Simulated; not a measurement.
# Au3In3Nd3, r2SCAN: a self-consistent calculation at fixed positions

Program: an electronic-structure code (development build), plane waves with its own PAW datasets. The cell is a known structure type with other elements put in, at an estimated volume. It was generated, and needn't be a real material.

## Input

Lengths are in Å, energies in eV and positions fractional. Keys for the starting density, mixing and convergence are left out.

```yaml
crystal:
  lattice:
    - [3.89346952, 6.74368473, 0.0]
    - [-3.89346952, 6.74368473, 0.0]
    - [0.0, 0.0, 4.08017014]
  atoms:
    - { symbol: Au, position: [0.3333, 0.3334, 0.0] }
    - { symbol: Au, position: [0.6667, 0.6666, 0.0] }
    - { symbol: In, position: [0.245, 0.755, 0.0] }
    - { symbol: In, position: [0.755, 0.0, 0.0] }
    - { symbol: In, position: [0.0, 0.245, 0.0] }
    - { symbol: Nd, position: [0.585, 0.415, 0.5] }
    - { symbol: Nd, position: [0.415, 0.0, 0.5] }
    - { symbol: Nd, position: [0.0, 0.585, 0.5] }
    - { symbol: Au, position: [0.0, 0.0, 0.5] }
kpoints:
  mp_grid: { grid: [3, 3, 5], shift: [0.0, 0.0, 0.5] }
magnetization:
  spin_polarized: false
scf:
  occupations: { method: gaussian, width: 0.0305 }
  lower_state_search: standard
hamiltonian:
  pseudopotentials: { kind: paw }
  xc: r2scan
basis:
  ecutwfc: 500
```

## Result

- Free energy: -78359.6261 eV per cell, -8706.6251 eV per atom (its zero depends on the PAW datasets)
- Energy extrapolated to zero smearing: -78359.6047 eV per cell
- Valence electrons: 138
- k-points at the start of the run: 23 (the crystal's symmetry wasn't imposed)
- Spin: not polarised

Electrons near each atom are the smooth valence density's integral over a sphere (radii in Å: Au 1.40, In 1.40, Nd 1.40). The spheres may overlap, only waves up to 11 Å⁻¹ are summed, and the values aren't ionic charges.

| Atom | Electrons |
|---|---|
| Au 1 | 17.96 |
| Au 2 | 17.96 |
| In 3 | 11.56 |
| In 4 | 11.56 |
| In 5 | 11.56 |
| Nd 6 | 11.51 |
| Nd 7 | 11.51 |
| Nd 8 | 11.51 |
| Au 9 | 18.04 |

Long-wave Fourier components of the smooth valence density, as its integral over the cell times exp(-iG·r), in electrons:

| h k l | d, Å | Re | Im |
|---|---|---|---|
| 0 1 0 | 6.744 | 3.72 | 0.00 |
| 1 0 0 | 6.744 | 3.74 | 0.00 |
| 1 1 0 | 6.744 | 3.74 | 0.00 |
| 0 0 1 | 4.080 | 16.2 | 0.01 |
| 1 -1 0 | 3.893 | 23.2 | 1.59 |
| 1 2 0 | 3.893 | 23.2 | 1.59 |
| 2 1 0 | 3.893 | 23.2 | -1.59 |
| 0 1 1 | 3.491 | -11.9 | 0.00 |
| 0 1 -1 | 3.491 | -11.9 | 0.00 |
| 1 0 1 | 3.491 | -11.8 | 0.00 |
| 1 0 -1 | 3.491 | -11.8 | 0.00 |
| 1 1 1 | 3.491 | -11.8 | 0.00 |
| 1 1 -1 | 3.491 | -11.8 | 0.00 |
| 0 2 0 | 3.372 | 6.29 | 0.00 |

This state isn't known to be the ground state.
